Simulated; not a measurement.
# VHf7O16, r2SCAN: a self-consistent calculation at fixed positions

Program: an electronic-structure code (development build), plane waves with its own PAW datasets. The cell is a crystal's, with a point defect. It was generated, and needn't be a real material.

## Input

Lengths are in Å, energies in eV and positions fractional. Keys for the starting density, mixing and convergence are left out.

```yaml
crystal:
  lattice:
    - [0.0, 5.04746973, 5.04746973]
    - [5.04746973, 0.0, 5.04746973]
    - [5.04746973, 5.04746973, 0.0]
  atoms:
    - { symbol: V, position: [0.0, 0.0, 0.0], spin: 1.0 }
    - { symbol: Hf, position: [0.0, 0.0, 0.5] }
    - { symbol: Hf, position: [0.0, 0.5, 0.0] }
    - { symbol: Hf, position: [0.0, 0.5, 0.5] }
    - { symbol: Hf, position: [0.5, 0.0, 0.0] }
    - { symbol: Hf, position: [0.5, 0.0, 0.5] }
    - { symbol: Hf, position: [0.5, 0.5, 0.0] }
    - { symbol: Hf, position: [0.5, 0.5, 0.5] }
    - { symbol: O, position: [0.125, 0.125, 0.125] }
    - { symbol: O, position: [0.125, 0.125, 0.625] }
    - { symbol: O, position: [0.125, 0.625, 0.125] }
    - { symbol: O, position: [0.125, 0.625, 0.625] }
    - { symbol: O, position: [0.625, 0.125, 0.125] }
    - { symbol: O, position: [0.625, 0.125, 0.625] }
    - { symbol: O, position: [0.625, 0.625, 0.125] }
    - { symbol: O, position: [0.625, 0.625, 0.625] }
    - { symbol: O, position: [0.375, 0.375, 0.375] }
    - { symbol: O, position: [0.375, 0.375, 0.875] }
    - { symbol: O, position: [0.375, 0.875, 0.375] }
    - { symbol: O, position: [0.375, 0.875, 0.875] }
    - { symbol: O, position: [0.875, 0.375, 0.375] }
    - { symbol: O, position: [0.875, 0.375, 0.875] }
    - { symbol: O, position: [0.875, 0.875, 0.375] }
    - { symbol: O, position: [0.875, 0.875, 0.875] }
kpoints:
  mp_grid: { grid: [3, 3, 3], shift: [0.0, 0.0, 0.0] }
magnetization:
  spin_polarized: true
scf:
  occupations: { method: gaussian, width: 0.0205 }
hamiltonian:
  pseudopotentials: { kind: paw }
  xc: r2scan
basis:
  ecutwfc: 500
```

## Result

- Free energy: -122188.3249 eV per cell, -5091.1802 eV per atom (its zero depends on the PAW datasets)
- Energy extrapolated to zero smearing: -122188.3249 eV per cell
- Valence electrons: 291
- k-points at the start of the run: 14 (the crystal's symmetry wasn't imposed)
- Spin: collinear

Electrons near each atom are the smooth valence density's integral over a sphere (radii in Å: V 1.40, Hf 1.40, O 0.95). The spheres may overlap, only waves up to 11 Å⁻¹ are summed, and the values aren't ionic charges. The spin moments are the program's own, from other spheres that don't overlap.

| Atom | Electrons | Spin moment, μB |
|---|---|---|
| V 1 | 11.95 | 1.00 |
| Hf 2 | 24.14 | 0.00 |
| Hf 3 | 24.14 | 0.00 |
| Hf 4 | 24.14 | 0.00 |
| Hf 5 | 24.14 | 0.00 |
| Hf 6 | 24.14 | 0.00 |
| Hf 7 | 24.14 | 0.00 |
| Hf 8 | 24.13 | 0.00 |
| O 9 | 5.81 | -0.02 |
| O 10 | 5.81 | -0.02 |
| O 11 | 5.81 | -0.02 |
| O 12 | 5.87 | 0.00 |
| O 13 | 5.81 | -0.02 |
| O 14 | 5.87 | 0.00 |
| O 15 | 5.87 | 0.00 |
| O 16 | 5.87 | 0.00 |
| O 17 | 5.87 | 0.00 |
| O 18 | 5.87 | 0.00 |
| O 19 | 5.87 | 0.00 |
| O 20 | 5.81 | -0.02 |
| O 21 | 5.87 | 0.00 |
| O 22 | 5.81 | -0.02 |
| O 23 | 5.81 | -0.02 |
| O 24 | 5.81 | -0.02 |

Long-wave Fourier components of the smooth valence density, as its integral over the cell times exp(-iG·r), in electrons:

| h k l | d, Å | Re | Im |
|---|---|---|---|
| 0 1 0 | 5.828 | -11.7 | 0.00 |
| 1 0 0 | 5.828 | -11.7 | 0.00 |
| 1 1 1 | 5.828 | -11.7 | 0.00 |
| 0 0 1 | 5.828 | -11.7 | 0.00 |
| 1 1 0 | 5.048 | -11.3 | 0.00 |
| 0 1 1 | 5.048 | -11.2 | 0.00 |
| 1 0 1 | 5.048 | -11.3 | 0.00 |
| 1 2 1 | 3.569 | -10.1 | 0.00 |
| 1 -1 0 | 3.569 | -10.1 | 0.00 |
| 2 1 1 | 3.569 | -10.1 | 0.00 |
| 0 1 -1 | 3.569 | -10.1 | 0.00 |
| 1 0 -1 | 3.569 | -10.1 | 0.00 |
| 1 1 2 | 3.569 | -10.1 | 0.00 |
| 0 2 1 | 3.044 | -9.19 | 0.00 |

This state isn't known to be the ground state.
